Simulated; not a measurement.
# B2Si2Nb2, PBEsol: a self-consistent calculation at fixed positions

Program: an electronic-structure code (development build), plane waves with its own PAW datasets. The cell is a known structure type with other elements put in, then strained and with its atoms displaced. It was generated, and needn't be a real material.

## Input

Lengths are in Å, energies in eV and positions fractional. Keys for the starting density, mixing and convergence are left out.

```yaml
crystal:
  lattice:
    - [3.105717, 0.048387, 0.082061]
    - [0.048387, 3.115438, 0.02936]
    - [0.185693, 0.066438, 6.932134]
  atoms:
    - { symbol: B, position: [0.203889, 0.203765, 0.644395] }
    - { symbol: B, position: [0.763491, 0.764821, 0.381408] }
    - { symbol: Si, position: [0.716064, 0.217051, 0.03273] }
    - { symbol: Si, position: [0.327855, 0.698507, 0.000987] }
    - { symbol: Nb, position: [0.221934, 0.308063, 0.260548] }
    - { symbol: Nb, position: [0.698669, 0.769435, 0.730802] }
kpoints:
  mp_grid: { grid: [6, 6, 3], shift: [0.5, 0.0, 0.0] }
magnetization:
  spin_polarized: false
scf:
  occupations: { method: fermi_dirac }
  lower_state_search: "off"
hamiltonian:
  pseudopotentials: { kind: paw }
  xc: pbesol
basis:
  ecutwfc: 420
```

## Result

- Free energy: -10532.2336 eV per cell, -1755.3723 eV per atom (its zero depends on the PAW datasets)
- Energy extrapolated to zero smearing: -10532.1852 eV per cell
- Valence electrons: 40
- k-points at the start of the run: 54
- Spin: not polarised

Electrons near each atom are the smooth valence density's integral over a sphere (radii in Å: B 1.15, Si 1.40, Nb 1.40). The spheres may overlap, only waves up to 11 Å⁻¹ are summed, and the values aren't ionic charges.

| Atom | Electrons |
|---|---|
| B 1 | 2.85 |
| B 2 | 2.76 |
| Si 3 | 5.23 |
| Si 4 | 5.36 |
| Nb 5 | 12.44 |
| Nb 6 | 12.17 |

Long-wave Fourier components of the smooth valence density, as its integral over the cell times exp(-iG·r), in electrons:

| h k l | d, Å | Re | Im |
|---|---|---|---|
| 0 0 1 | 6.924 | 0.72 | -0.46 |
| 0 0 2 | 3.462 | -12.9 | -1.55 |
| 0 1 0 | 3.114 | -1.32 | 0.40 |
| 1 0 0 | 3.101 | -1.45 | -0.11 |
| 1 0 1 | 2.888 | -11.6 | -3.46 |
| 0 1 1 | 2.859 | -11.3 | 2.74 |
| 0 1 -1 | 2.821 | 10.3 | -3.90 |
| 1 0 -1 | 2.776 | 9.30 | 2.41 |
| 1 0 2 | 2.373 | 0.41 | 0.97 |
| 0 1 2 | 2.336 | 0.90 | -0.43 |
| 0 0 3 | 2.308 | 4.52 | -0.33 |
| 0 1 -2 | 2.295 | 1.03 | 0.64 |
| 1 0 -2 | 2.252 | -0.04 | 0.19 |
| 1 1 0 | 2.232 | -9.45 | -0.24 |

This state isn't known to be the ground state.
